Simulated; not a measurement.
# CaO, PBE with spin-orbit coupling: a self-consistent calculation at fixed positions

Program: an electronic-structure code (development build), plane waves with its own PAW datasets. The cell matches entry 9006717 of the Crystallography Open Database, at 1.013 times its volume per atom.

## Input

Lengths are in Å, energies in eV and positions fractional. Keys for the starting density, mixing and convergence are left out.

```yaml
crystal:
  lattice:
    - [0.0, 2.43864035, 2.43864035]
    - [2.43864035, 0.0, 2.43864035]
    - [2.43864035, 2.43864035, 0.0]
  atoms:
    - { symbol: Ca, position: [0.0, 0.0, 0.0] }
    - { symbol: O, position: [0.5, 0.5, 0.5] }
kpoints:
  mp_grid: { grid: [6, 6, 6], shift: [0.0, 0.0, 0.0] }
magnetization:
  noncollinear: true
  spin_orbit: true
scf:
  occupations: { method: fermi_dirac, width: 0.0428 }
hamiltonian:
  pseudopotentials: { kind: paw_fr }
  xc: pbe
basis:
  ecutwfc: 420
```

## Result

- Free energy: -2387.7539 eV per cell, -1193.8770 eV per atom (its zero depends on the PAW datasets)
- Energy extrapolated to zero smearing: -2387.7539 eV per cell
- Valence electrons: 16
- k-points at the start of the run: 16
- Spin: spinor wavefunctions, with every site's spin moment under 0.01 μB

Electrons near each atom are the smooth valence density's integral over a sphere (radii in Å: Ca 1.40, O 0.95). The spheres may overlap, only waves up to 11 Å⁻¹ are summed, and the values aren't ionic charges.

| Atom | Electrons |
|---|---|
| Ca 1 | 8.60 |
| O 2 | 5.64 |

Long-wave Fourier components of the smooth valence density, as its integral over the cell times exp(-iG·r), in electrons:

| h k l | d, Å | Re | Im |
|---|---|---|---|
| 0 0 1 | 2.816 | 0.98 | 0.00 |
| 0 1 0 | 2.816 | 0.98 | 0.00 |
| 1 0 0 | 2.816 | 0.98 | 0.00 |
| 1 1 1 | 2.816 | 0.98 | 0.00 |
| 0 1 1 | 2.439 | 8.54 | 0.00 |
| 1 0 1 | 2.439 | 8.54 | 0.00 |
| 1 1 0 | 2.439 | 8.54 | 0.00 |
| 1 2 1 | 1.724 | 5.08 | 0.00 |
| 2 1 1 | 1.724 | 5.08 | 0.00 |
| 0 1 -1 | 1.724 | 5.08 | 0.00 |
| 1 0 -1 | 1.724 | 5.08 | 0.00 |
| 1 1 2 | 1.724 | 5.08 | 0.00 |
| 1 -1 0 | 1.724 | 5.08 | 0.00 |
| 0 1 2 | 1.471 | 0.24 | 0.00 |

This state isn't known to be the ground state.
